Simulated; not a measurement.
# Cu2Be4, PBE: a self-consistent calculation at fixed positions

Program: an electronic-structure code (development build), plane waves with its own PAW datasets. The cell is disordered. It was generated, and needn't be a real material.

## Input

Lengths are in Å, energies in eV and positions fractional. Keys for the starting density, mixing and convergence are left out.

```yaml
crystal:
  lattice:
    - [4.250453, 0.926183, 0.839001]
    - [0.093243, 3.168021, -0.035719]
    - [-0.605546, -0.067534, 3.67479]
  atoms:
    - { symbol: Cu, position: [0.739037, 0.877025, 0.779824] }
    - { symbol: Cu, position: [0.420161, 0.891929, 0.289946] }
    - { symbol: Be, position: [0.990557, 0.708609, 0.284431] }
    - { symbol: Be, position: [0.06613, 0.218787, 0.959166] }
    - { symbol: Be, position: [0.346629, 0.4316, 0.661027] }
    - { symbol: Be, position: [0.744565, 0.287811, 0.336382] }
kpoints:
  mp_grid: { grid: [4, 6, 5], shift: [0.0, 0.0, 0.0] }
magnetization:
  spin_polarized: false
scf:
  occupations: { method: fermi_dirac }
  lower_state_search: "off"
hamiltonian:
  pseudopotentials: { kind: paw }
  xc: pbe
basis:
  ecutwfc: 420
```

## Result

- Free energy: -13618.2354 eV per cell, -2269.7059 eV per atom (its zero depends on the PAW datasets)
- Energy extrapolated to zero smearing: -13618.2114 eV per cell
- Valence electrons: 46
- k-points at the start of the run: 62
- Spin: not polarised

Electrons near each atom are the smooth valence density's integral over a sphere (radii in Å: Cu 1.40, Be 1.31). The spheres may overlap, only waves up to 11 Å⁻¹ are summed, and the values aren't ionic charges.

| Atom | Electrons |
|---|---|
| Cu 1 | 19.30 |
| Cu 2 | 19.36 |
| Be 3 | 2.90 |
| Be 4 | 2.70 |
| Be 5 | 2.47 |
| Be 6 | 2.93 |

Long-wave Fourier components of the smooth valence density, as the integral over the cell of the density times exp(-iG·r), in electrons:

| h k l | d, Å | Re | Im |
|---|---|---|---|
| 1 0 0 | 4.303 | -14.0 | 8.39 |
| 0 0 1 | 3.720 | -1.27 | -0.59 |
| 0 1 0 | 3.078 | 21.2 | 18.5 |
| 1 0 1 | 2.866 | -16.1 | 14.4 |
| 1 1 0 | 2.841 | -15.6 | -3.24 |
| 1 0 -1 | 2.765 | 22.8 | -6.26 |
| 0 1 -1 | 2.422 | 0.24 | 0.17 |
| 0 1 1 | 2.325 | -1.36 | -1.12 |
| 1 1 -1 | 2.274 | 18.5 | 8.71 |
| 1 -1 0 | 2.263 | -4.17 | 11.6 |
| 1 1 1 | 2.242 | -19.8 | -0.61 |
| 2 0 0 | 2.152 | -5.32 | 8.55 |
| 2 1 0 | 1.999 | -8.22 | 2.37 |
| 1 -1 1 | 1.978 | -2.41 | 19.0 |

This state isn't known to be the ground state.
